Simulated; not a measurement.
# Lu2K2S4, r2SCAN: a self-consistent calculation at fixed positions

Program: an electronic-structure code (development build), plane waves with its own PAW datasets. The cell is strained, with displaced atoms. It was generated, and needn't be a real material.

## Input

Lengths are in Å, energies in eV and positions fractional. Keys for the starting density, mixing and convergence are left out.

```yaml
crystal:
  lattice:
    - [6.062884, 3.481973, -0.009311]
    - [-2.036527, 3.508934, -0.000112]
    - [2.01247, 1.155517, 7.445278]
  atoms:
    - { symbol: Lu, position: [0.027029, 0.473893, 0.477378] }
    - { symbol: Lu, position: [0.507597, 0.019782, 0.488023] }
    - { symbol: K, position: [0.011546, 0.977057, 0.019933] }
    - { symbol: K, position: [0.513364, 0.516393, 0.984827] }
    - { symbol: S, position: [0.232526, 0.487868, 0.700389] }
    - { symbol: S, position: [0.728295, 0.961655, 0.675036] }
    - { symbol: S, position: [0.240245, 0.066591, 0.282699] }
    - { symbol: S, position: [0.727756, 0.471444, 0.300433] }
kpoints:
  mp_grid: { grid: [3, 5, 3], shift: [0.0, 0.0, 0.5] }
magnetization:
  spin_polarized: false
scf:
  occupations: { method: methfessel_paxton, width: 0.2092 }
  lower_state_search: "off"
hamiltonian:
  pseudopotentials: { kind: paw }
  xc: r2scan
basis:
  ecutwfc: 500
```

## Result

- Free energy: -36211.5846 eV per cell, -4526.4481 eV per atom (its zero depends on the PAW datasets)
- Energy extrapolated to zero smearing: -36211.5846 eV per cell
- Valence electrons: 92
- k-points at the start of the run: 23
- Spin: not polarised

Electrons near each atom are the smooth valence density's integral over a sphere (radii in Å: Lu 1.40, K 1.40, S 1.32). The spheres may overlap, only waves up to 11 Å⁻¹ are summed, and the values aren't ionic charges.

| Atom | Electrons |
|---|---|
| Lu 1 | 22.81 |
| Lu 2 | 22.86 |
| K 3 | 7.85 |
| K 4 | 7.85 |
| S 5 | 5.38 |
| S 6 | 5.43 |
| S 7 | 5.47 |
| S 8 | 5.43 |

Long-wave Fourier components of the smooth valence density, as its integral over the cell times exp(-iG·r), in electrons:

| h k l | d, Å | Re | Im |
|---|---|---|---|
| 0 0 1 | 7.448 | -37.0 | -5.63 |
| 1 0 0 | 6.678 | -0.86 | -2.66 |
| 1 0 1 | 5.920 | 0.33 | -1.32 |
| 1 0 -1 | 4.370 | 1.07 | 3.94 |
| 0 1 0 | 4.057 | -0.29 | -5.90 |
| 1 0 2 | 3.761 | -0.02 | -1.10 |
| 0 0 2 | 3.724 | 37.3 | 6.38 |
| 0 1 -1 | 3.563 | 2.74 | 7.17 |
| 0 1 1 | 3.563 | -3.46 | 6.81 |
| 1 -1 0 | 3.474 | -22.9 | 3.90 |
| 1 1 0 | 3.461 | -27.4 | 2.70 |
| 2 0 1 | 3.452 | -20.9 | 3.47 |
| 1 -1 1 | 3.353 | 34.4 | -4.01 |
| 1 1 1 | 3.341 | 36.3 | -2.37 |

This state isn't known to be the ground state.
